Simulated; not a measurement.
# Ag3Bi3S6Ca4I8, revPBE: a self-consistent calculation at fixed positions

Program: an electronic-structure code (development build), plane waves with its own PAW datasets. The cell is a stack of two films. It was generated, and needn't be a real material.

## Input

Lengths are in Å, energies in eV and positions fractional. Keys for the starting density, mixing and convergence are left out.

```yaml
crystal:
  lattice:
    - [4.283105, -0.039924, -0.043734]
    - [2.106975, 3.721678, -0.012796]
    - [-0.495533, 0.118674, 46.004695]
  atoms:
    - { symbol: Ag, position: [0.951062, 0.501636, 0.197781] }
    - { symbol: Ag, position: [0.223105, 0.877476, 0.25647] }
    - { symbol: Ag, position: [0.538202, 0.248947, 0.136453] }
    - { symbol: Bi, position: [0.898158, 0.517372, 0.018529] }
    - { symbol: Bi, position: [0.293449, 0.85194, 0.072528] }
    - { symbol: Bi, position: [0.601081, 0.168433, 0.317584] }
    - { symbol: S, position: [0.910219, 0.593835, 0.111253] }
    - { symbol: S, position: [0.968779, 0.571033, 0.285146] }
    - { symbol: S, position: [0.272702, 0.904541, 0.168817] }
    - { symbol: S, position: [0.583029, 0.231512, 0.225631] }
    - { symbol: S, position: [0.199166, 0.929622, 0.347816] }
    - { symbol: S, position: [0.541029, 0.215321, 0.04289] }
    - { symbol: Ca, position: [0.913275, 0.153244, 0.500976] }
    - { symbol: Ca, position: [0.91441, 0.136939, 0.657547] }
    - { symbol: Ca, position: [0.905076, 0.128973, 0.815857] }
    - { symbol: Ca, position: [0.91252, 0.089227, 0.969305] }
    - { symbol: I, position: [0.242249, 0.452096, 0.392209] }
    - { symbol: I, position: [0.240639, 0.47058, 0.54785] }
    - { symbol: I, position: [0.289433, 0.466429, 0.700216] }
    - { symbol: I, position: [0.199214, 0.471663, 0.853304] }
    - { symbol: I, position: [0.600874, 0.740543, 0.465099] }
    - { symbol: I, position: [0.614929, 0.803119, 0.625567] }
    - { symbol: I, position: [0.513705, 0.781738, 0.778604] }
    - { symbol: I, position: [0.531676, 0.833328, 0.929908] }
kpoints:
  mp_grid: { grid: [5, 5, 1], shift: [0.5, 0.5, 0.0] }
magnetization:
  spin_polarized: false
scf:
  occupations: { method: fermi_dirac, width: 0.0139 }
  lower_state_search: "off"
hamiltonian:
  pseudopotentials: { kind: paw }
  xc: revpbe
basis:
  ecutwfc: 420
```

## Result

- Free energy: -132886.5027 eV per cell, -5536.9376 eV per atom (its zero depends on the PAW datasets)
- Energy extrapolated to zero smearing: -132886.4987 eV per cell
- Valence electrons: 314
- k-points at the start of the run: 13
- Spin: not polarised

Electrons near each atom are the smooth valence density's integral over a sphere (radii in Å: Ag 1.40, Bi 1.40, S 1.32, Ca 1.40, I 1.40). The spheres may overlap, only waves up to 11 Å⁻¹ are summed, and the values aren't ionic charges.

| Atom | Electrons |
|---|---|
| Ag 1 | 17.84 |
| Ag 2 | 17.88 |
| Ag 3 | 17.86 |
| Bi 4 | 12.94 |
| Bi 5 | 12.68 |
| Bi 6 | 12.65 |
| S 7 | 5.15 |
| S 8 | 5.26 |
| S 9 | 5.07 |
| S 10 | 5.08 |
| S 11 | 5.17 |
| S 12 | 5.39 |
| Ca 13 | 8.44 |
| Ca 14 | 8.52 |
| Ca 15 | 8.51 |
| Ca 16 | 8.49 |
| I 17 | 14.97 |
| I 18 | 15.12 |
| I 19 | 15.15 |
| I 20 | 15.20 |
| I 21 | 15.21 |
| I 22 | 15.25 |
| I 23 | 15.19 |
| I 24 | 15.16 |

Long-wave Fourier components of the smooth valence density, as its integral over the cell times exp(-iG·r), in electrons:

| h k l | d, Å | Re | Im |
|---|---|---|---|
| 0 0 1 | 45.997 | 13.1 | -24.7 |
| 0 0 2 | 22.998 | -15.0 | -16.0 |
| 0 0 3 | 15.332 | -8.49 | 4.77 |
| 0 0 4 | 11.499 | 5.65 | -0.17 |
| 0 0 5 | 9.199 | 1.09 | -14.9 |
| 0 0 6 | 7.666 | 22.4 | 9.30 |
| 0 0 7 | 6.571 | -17.5 | 17.0 |
| 0 0 8 | 5.750 | -6.07 | -11.7 |
| 0 0 9 | 5.111 | -11.6 | -12.0 |
| 0 0 10 | 4.600 | -13.9 | -6.14 |
| 0 0 11 | 4.181 | -6.29 | -18.6 |
| 0 0 12 | 3.833 | -36.3 | -5.19 |
| 1 0 0 | 3.746 | -17.5 | -20.2 |
| 0 1 0 | 3.741 | -19.1 | 12.8 |

This state isn't known to be the ground state.
